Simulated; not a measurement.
# SeAg2, r2SCANh: a self-consistent calculation at fixed positions

Program: an electronic-structure code (development build), plane waves with its own PAW datasets. The cell is a known structure type with other elements put in, at an estimated volume. It was generated, and needn't be a real material.

## Input

Lengths are in Å, energies in eV and positions fractional. Keys for the starting density, mixing and convergence are left out.

```yaml
crystal:
  lattice:
    - [1.633385, 2.829115, 0.0]
    - [-3.266782, 0.0, 0.0]
    - [0.0, 0.0, 6.240937]
  atoms:
    - { symbol: Se, position: [0.0, 0.0, 0.0] }
    - { symbol: Ag, position: [0.3333, 0.6666, 0.3049] }
    - { symbol: Ag, position: [0.6667, 0.3334, 0.6951] }
kpoints:
  mp_grid: { grid: [4, 4, 2], shift: [0, 0, 0] }
magnetization:
  spin_polarized: false
scf:
  occupations: { method: fermi_dirac }
hamiltonian:
  pseudopotentials: { kind: paw }
  xc: r2scanh
basis:
  ecutwfc: 500
```

## Result

The hybrid ran on the mesh above. Its free energy and density were then corrected to a 6×6×3 mesh, by adding the change that an r2SCAN run showed between the two meshes.

- Free energy: -20684.5631 eV per cell, -6894.8544 eV per atom (its zero depends on the PAW datasets)
- Valence electrons: 54
- k-points at the start of the run: 14
- Spin: not polarised

Electrons near each atom are the smooth valence density's integral over a sphere (radii in Å: Se 1.40, Ag 1.40). The spheres may overlap, only waves up to 11 Å⁻¹ are summed, and the values aren't ionic charges.

| Atom | Electrons |
|---|---|
| Se 1 | 15.10 |
| Ag 2 | 18.04 |
| Ag 3 | 18.04 |

Long-wave Fourier components of the smooth valence density, as the integral over the cell of the density times exp(-iG·r), in electrons:

| h k l | d, Å | Re | Im |
|---|---|---|---|
| 0 0 1 | 6.241 | 2.89 | 0.00 |
| 0 0 2 | 3.120 | -8.80 | 0.00 |
| 0 1 0 | 2.829 | -1.66 | 0.00 |
| 1 0 0 | 2.829 | -1.64 | 0.00 |
| 1 -1 0 | 2.829 | -1.64 | 0.00 |
| 0 1 1 | 2.577 | 31.7 | 0.00 |
| 0 1 -1 | 2.577 | -4.69 | 0.00 |
| 1 0 1 | 2.577 | -4.70 | 0.00 |
| 1 0 -1 | 2.577 | 31.7 | 0.00 |
| 1 -1 1 | 2.577 | 31.7 | 0.00 |
| 1 -1 -1 | 2.577 | -4.70 | 0.00 |
| 0 1 2 | 2.096 | 5.19 | 0.00 |
| 0 1 -2 | 2.096 | 24.9 | 0.00 |
| 1 0 2 | 2.096 | 24.9 | 0.00 |

This state isn't known to be the ground state.
